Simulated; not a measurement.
# Sr6C3B2Br3, revPBE: a self-consistent calculation at fixed positions

Program: an electronic-structure code (development build), plane waves with its own PAW datasets. The cell is a known structure type with other elements put in, at an estimated volume. It was generated, and needn't be a real material.

## Input

Lengths are in Å, energies in eV and positions fractional. Keys for the starting density, mixing and convergence are left out.

```yaml
crystal:
  lattice:
    - [8.645588, 0.0, 0.0]
    - [0.0, 3.848402, 0.0]
    - [-3.935813, 0.0, 9.487834]
  atoms:
    - { symbol: Sr, position: [0.37219, 0.5, 0.22227] }
    - { symbol: Sr, position: [0.62781, 0.5, 0.77773] }
    - { symbol: Sr, position: [0.28665, 0.0, 0.48357] }
    - { symbol: Sr, position: [0.71335, 0.0, 0.51643] }
    - { symbol: C, position: [0.5, 0.5, 0.5] }
    - { symbol: B, position: [0.0928, 0.0, 0.065] }
    - { symbol: B, position: [0.9072, 0.0, 0.935] }
    - { symbol: Br, position: [0.65045, 0.0, 0.18683] }
    - { symbol: Br, position: [0.34955, 0.0, 0.81317] }
    - { symbol: Br, position: [0.0, 0.5, 0.5] }
    - { symbol: Sr, position: [0.94329, 0.5, 0.16333] }
    - { symbol: Sr, position: [0.05671, 0.5, 0.83667] }
    - { symbol: C, position: [0.1673, 0.0, 0.2264] }
    - { symbol: C, position: [0.8327, 0.0, 0.7736] }
kpoints:
  mp_grid: { grid: [3, 5, 2], shift: [0.0, 0.5, 0.0] }
magnetization:
  spin_polarized: false
scf:
  occupations: { method: fermi_dirac }
  lower_state_search: "off"
hamiltonian:
  pseudopotentials: { kind: paw }
  xc: revpbe
basis:
  ecutwfc: 420
```

## Result

- Free energy: -30733.0956 eV per cell, -2195.2211 eV per atom (its zero depends on the PAW datasets)
- Energy extrapolated to zero smearing: -30732.9576 eV per cell
- Valence electrons: 99
- k-points at the start of the run: 12
- Spin: not polarised

Electrons near each atom are the smooth valence density's integral over a sphere (radii in Å: Sr 1.40, C 1.06, B 1.15, Br 1.40). The spheres may overlap, only waves up to 11 Å⁻¹ are summed, and the values aren't ionic charges.

| Atom | Electrons |
|---|---|
| Sr 1 | 8.16 |
| Sr 2 | 8.16 |
| Sr 3 | 8.21 |
| Sr 4 | 8.21 |
| C 5 | 3.52 |
| B 6 | 3.29 |
| B 7 | 3.29 |
| Br 8 | 6.15 |
| Br 9 | 6.15 |
| Br 10 | 6.16 |
| Sr 11 | 8.16 |
| Sr 12 | 8.16 |
| C 13 | 3.87 |
| C 14 | 3.87 |

Long-wave Fourier components of the smooth valence density, as its integral over the cell times exp(-iG·r), in electrons:

| h k l | d, Å | Re | Im |
|---|---|---|---|
| 0 0 1 | 9.488 | -4.69 | 0.00 |
| 1 0 0 | 7.986 | 3.61 | 0.00 |
| 1 0 -1 | 7.744 | 17.3 | 0.00 |
| 1 0 1 | 5.205 | 2.16 | 0.00 |
| 1 0 -2 | 5.007 | -1.12 | 0.00 |
| 0 0 2 | 4.744 | -7.85 | 0.00 |
| 2 0 -1 | 4.319 | 3.32 | 0.00 |
| 2 0 0 | 3.993 | 1.01 | 0.00 |
| 2 0 -2 | 3.872 | -0.97 | 0.00 |
| 0 1 0 | 3.848 | -0.70 | 0.00 |
| 0 1 1 | 3.566 | -5.01 | 0.00 |
| 0 1 -1 | 3.566 | -5.01 | 0.00 |
| 1 0 2 | 3.528 | 7.63 | 0.00 |
| 1 1 0 | 3.467 | -4.43 | 0.00 |

This state isn't known to be the ground state.
